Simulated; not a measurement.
# SiAs, PBE: a self-consistent calculation at fixed positions

Program: an electronic-structure code (development build), plane waves with its own PAW datasets. The cell is a known structure type with other elements put in, then strained and with its atoms displaced. It was generated, and needn't be a real material.

## Input

Lengths are in Å, energies in eV and positions fractional. Keys for the starting density, mixing and convergence are left out.

```yaml
crystal:
  lattice:
    - [-0.001497, 2.710283, 2.672608]
    - [2.704863, 0.033982, 2.63713]
    - [2.693206, 2.663147, 0.04564]
  atoms:
    - { symbol: Si, position: [0.02515, 0.949889, 0.979925] }
    - { symbol: As, position: [0.307055, 0.170182, 0.312969] }
kpoints:
  mp_grid: { grid: [6, 6, 6], shift: [0.5, 0.0, 0.0] }
magnetization:
  spin_polarized: false
scf:
  occupations: { method: fermi_dirac }
  lower_state_search: "off"
hamiltonian:
  pseudopotentials: { kind: paw }
  xc: pbe
basis:
  ecutwfc: 420
```

## Result

- Free energy: -5490.1803 eV per cell, -2745.0901 eV per atom (its zero depends on the PAW datasets)
- Energy extrapolated to zero smearing: -5490.1574 eV per cell
- Valence electrons: 19
- k-points at the start of the run: 108
- Spin: not polarised

Electrons near each atom are the smooth valence density's integral over a sphere (radii in Å: Si 1.40, As 1.40). The spheres may overlap, only waves up to 11 Å⁻¹ are summed, and the values aren't ionic charges.

| Atom | Electrons |
|---|---|
| Si 1 | 3.88 |
| As 2 | 14.62 |

Long-wave Fourier components of the smooth valence density, as its integral over the cell times exp(-iG·r), in electrons:

| h k l | d, Å | Re | Im |
|---|---|---|---|
| 1 0 0 | 3.112 | -2.45 | -9.86 |
| 1 1 1 | 3.110 | 3.69 | 10.3 |
| 0 1 0 | 3.056 | 5.98 | -8.60 |
| 0 0 1 | 3.038 | -2.85 | -9.19 |
| 0 1 1 | 2.700 | -8.64 | -0.64 |
| 1 0 1 | 2.669 | -6.03 | 6.35 |
| 1 1 0 | 2.631 | -8.42 | -1.23 |
| 2 1 1 | 1.903 | 5.55 | -3.89 |
| 1 -1 0 | 1.903 | 4.41 | -5.13 |
| 1 1 2 | 1.893 | 5.35 | -4.08 |
| 1 2 1 | 1.888 | 6.52 | 1.66 |
| 1 0 -1 | 1.881 | 6.58 | 0.27 |
| 0 1 -1 | 1.846 | 3.99 | 5.08 |
| 1 -1 -1 | 1.627 | 2.26 | 5.10 |

This state isn't known to be the ground state.
